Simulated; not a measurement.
# Sr4Fe2F2O6, a composed functional: a self-consistent calculation at fixed positions

Program: an electronic-structure code (development build), plane waves with its own PAW datasets. The cell is a slab in vacuum. It was generated, and needn't be a real material.

## Input

Lengths are in Å, energies in eV and positions fractional. Keys for the starting density, mixing and convergence are left out.

```yaml
crystal:
  lattice:
    - [3.804069, 0.0, 0.0]
    - [-0.447274, -13.164917, 0.0]
    - [0.0, 0.0, 19.16072318]
  atoms:
    - { symbol: Sr, position: [0.298458, 0.867999, 0.55011918] }
    - { symbol: Sr, position: [0.756904, 0.118034, 0.44921125] }
    - { symbol: Sr, position: [0.276877, 0.587133, 0.54476737] }
    - { symbol: Sr, position: [0.731795, 0.396411, 0.44451565] }
    - { symbol: Fe, position: [0.748426, 0.714394, 0.44361582] }
    - { symbol: Fe, position: [0.244905, 0.269512, 0.54493948] }
    - { symbol: F, position: [0.725451, 0.924142, 0.44788077] }
    - { symbol: F, position: [0.23376, 0.054125, 0.55268035] }
    - { symbol: O, position: [0.728659, 0.733172, 0.55638418] }
    - { symbol: O, position: [0.265461, 0.743411, 0.4516121] }
    - { symbol: O, position: [0.24326, 0.237939, 0.44528581] }
    - { symbol: O, position: [0.733266, 0.239889, 0.55373263] }
    - { symbol: O, position: [0.771738, 0.580937, 0.44944152] }
    - { symbol: O, position: [0.271401, 0.42076, 0.54673756] }
kpoints:
  mp_grid: { grid: [5, 2, 1], shift: [0.5, 0.5, 0.0] }
magnetization:
  spin_polarized: false
scf:
  occupations: { method: fermi_dirac }
  lower_state_search: "off"
hamiltonian:
  pseudopotentials: { kind: paw }
  xc: { exchange: pbe, correlation: pbe }
efield:
  axis: 3
  dipole_correction: true
  amplitude: 0.176
basis:
  ecutwfc: 420
```

## Result

- Free energy: -28165.4496 eV per cell, -2011.8178 eV per atom (its zero depends on the PAW datasets)
- Energy extrapolated to zero smearing: -28165.2439 eV per cell
- Valence electrons: 122
- k-points at the start of the run: 5
- Spin: not polarised

Electrons near each atom are the smooth valence density's integral over a sphere (radii in Å: Sr 1.40, Fe 1.40, F 0.96, O 0.95). The spheres may overlap, only waves up to 11 Å⁻¹ are summed, and the values aren't ionic charges.

| Atom | Electrons |
|---|---|
| Sr 1 | 8.04 |
| Sr 2 | 8.05 |
| Sr 3 | 8.17 |
| Sr 4 | 8.04 |
| Fe 5 | 16.13 |
| Fe 6 | 15.91 |
| F 7 | 6.65 |
| F 8 | 6.65 |
| O 9 | 5.54 |
| O 10 | 5.59 |
| O 11 | 5.61 |
| O 12 | 5.56 |
| O 13 | 5.65 |
| O 14 | 5.58 |

Long-wave Fourier components of the smooth valence density, as its integral over the cell times exp(-iG·r), in electrons:

| h k l | d, Å | Re | Im |
|---|---|---|---|
| 0 0 1 | 19.161 | -114 | -1.62 |
| 0 1 0 | 13.165 | -5.35 | 0.46 |
| 0 1 1 | 10.851 | 10.8 | 0.61 |
| 0 1 -1 | 10.851 | -0.65 | -1.08 |
| 0 0 2 | 9.580 | 93.0 | 2.58 |
| 0 1 2 | 7.746 | -15.3 | -1.78 |
| 0 1 -2 | 7.746 | 6.65 | 1.02 |
| 0 2 0 | 6.582 | -29.2 | -4.33 |
| 0 0 3 | 6.387 | -62.6 | -2.58 |
| 0 2 1 | 6.225 | 24.4 | 4.74 |
| 0 2 -1 | 6.225 | 30.3 | 3.34 |
| 0 1 3 | 5.746 | 18.4 | 2.78 |
| 0 1 -3 | 5.746 | -11.9 | -0.21 |
| 0 2 2 | 5.425 | -16.6 | -4.41 |

This state isn't known to be the ground state.
